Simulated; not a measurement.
# Cu4Te6Hf2, a composed functional: a self-consistent calculation at fixed positions

Program: an electronic-structure code (development build), plane waves with its own PAW datasets. The cell matches entry 1540222 of the Crystallography Open Database, at 1.036 times its volume per atom.

## Input

Lengths are in Å, energies in eV and positions fractional. Keys for the starting density, mixing and convergence are left out.

```yaml
crystal:
  lattice:
    - [0.0, 4.102413, 0.0]
    - [10.214544, -2.051207, 0.0]
    - [0.910151, 0.0, -7.245232]
  atoms:
    - { symbol: Cu, position: [0.95292, 0.90584, 0.15249] }
    - { symbol: Cu, position: [0.04708, 0.09416, 0.84751] }
    - { symbol: Te, position: [0.41779, 0.83558, 0.36739] }
    - { symbol: Te, position: [0.58221, 0.16442, 0.63261] }
    - { symbol: Te, position: [0.24833, 0.49666, 0.78522] }
    - { symbol: Te, position: [0.75167, 0.50334, 0.21478] }
    - { symbol: Cu, position: [0.28786, 0.57572, 0.42929] }
    - { symbol: Cu, position: [0.71214, 0.42428, 0.57071] }
    - { symbol: Te, position: [0.91672, 0.83344, 0.82037] }
    - { symbol: Te, position: [0.08328, 0.16656, 0.17963] }
    - { symbol: Hf, position: [0.35375, 0.7075, 0.05456] }
    - { symbol: Hf, position: [0.64625, 0.2925, 0.94544] }
kpoints:
  mp_grid: { grid: [5, 2, 3], shift: [0.0, 0.5, 0.0] }
magnetization:
  spin_polarized: false
scf:
  occupations: { method: methfessel_paxton, width: 0.0256 }
  lower_state_search: "off"
hamiltonian:
  pseudopotentials: { kind: paw }
  xc: { exchange: { b88: 0.11, slater: 0.89 }, correlation: lyp }
basis:
  ecutwfc: 420
```

## Result

- Free energy: -97729.1590 eV per cell, -8144.0966 eV per atom (its zero depends on the PAW datasets)
- Energy extrapolated to zero smearing: -97729.1591 eV per cell
- Valence electrons: 224
- k-points at the start of the run: 15
- Spin: not polarised

Electrons near each atom are the smooth valence density's integral over a sphere (radii in Å: Cu 1.40, Te 1.40, Hf 1.40). The spheres may overlap, only waves up to 11 Å⁻¹ are summed, and the values aren't ionic charges.

| Atom | Electrons |
|---|---|
| Cu 1 | 18.58 |
| Cu 2 | 18.58 |
| Te 3 | 14.19 |
| Te 4 | 14.19 |
| Te 5 | 14.19 |
| Te 6 | 14.19 |
| Cu 7 | 18.55 |
| Cu 8 | 18.55 |
| Te 9 | 14.20 |
| Te 10 | 14.20 |
| Hf 11 | 23.89 |
| Hf 12 | 23.89 |

Long-wave Fourier components of the smooth valence density, as the integral over the cell of the density times exp(-iG·r), in electrons:

| h k l | d, Å | Re | Im |
|---|---|---|---|
| 0 1 0 | 10.135 | -14.8 | 0.00 |
| 0 0 1 | 7.245 | 32.4 | 0.00 |
| 0 1 1 | 6.276 | 58.9 | 0.00 |
| 0 1 -1 | 5.574 | -10.1 | 0.00 |
| 0 2 0 | 5.067 | -4.62 | 0.00 |
| 0 2 1 | 4.419 | -34.3 | 0.00 |
| 1 0 0 | 4.021 | -1.09 | 0.00 |
| 1 -1 0 | 4.021 | -1.09 | 0.00 |
| 0 2 -1 | 3.929 | -37.3 | 0.00 |
| 0 0 2 | 3.623 | 3.49 | 0.00 |
| 0 1 2 | 3.555 | -26.3 | 0.00 |
| 1 0 1 | 3.553 | 9.99 | 0.00 |
| 1 -1 -1 | 3.553 | 9.99 | 0.00 |
| 1 1 0 | 3.507 | 73.9 | 0.00 |

This state isn't known to be the ground state.
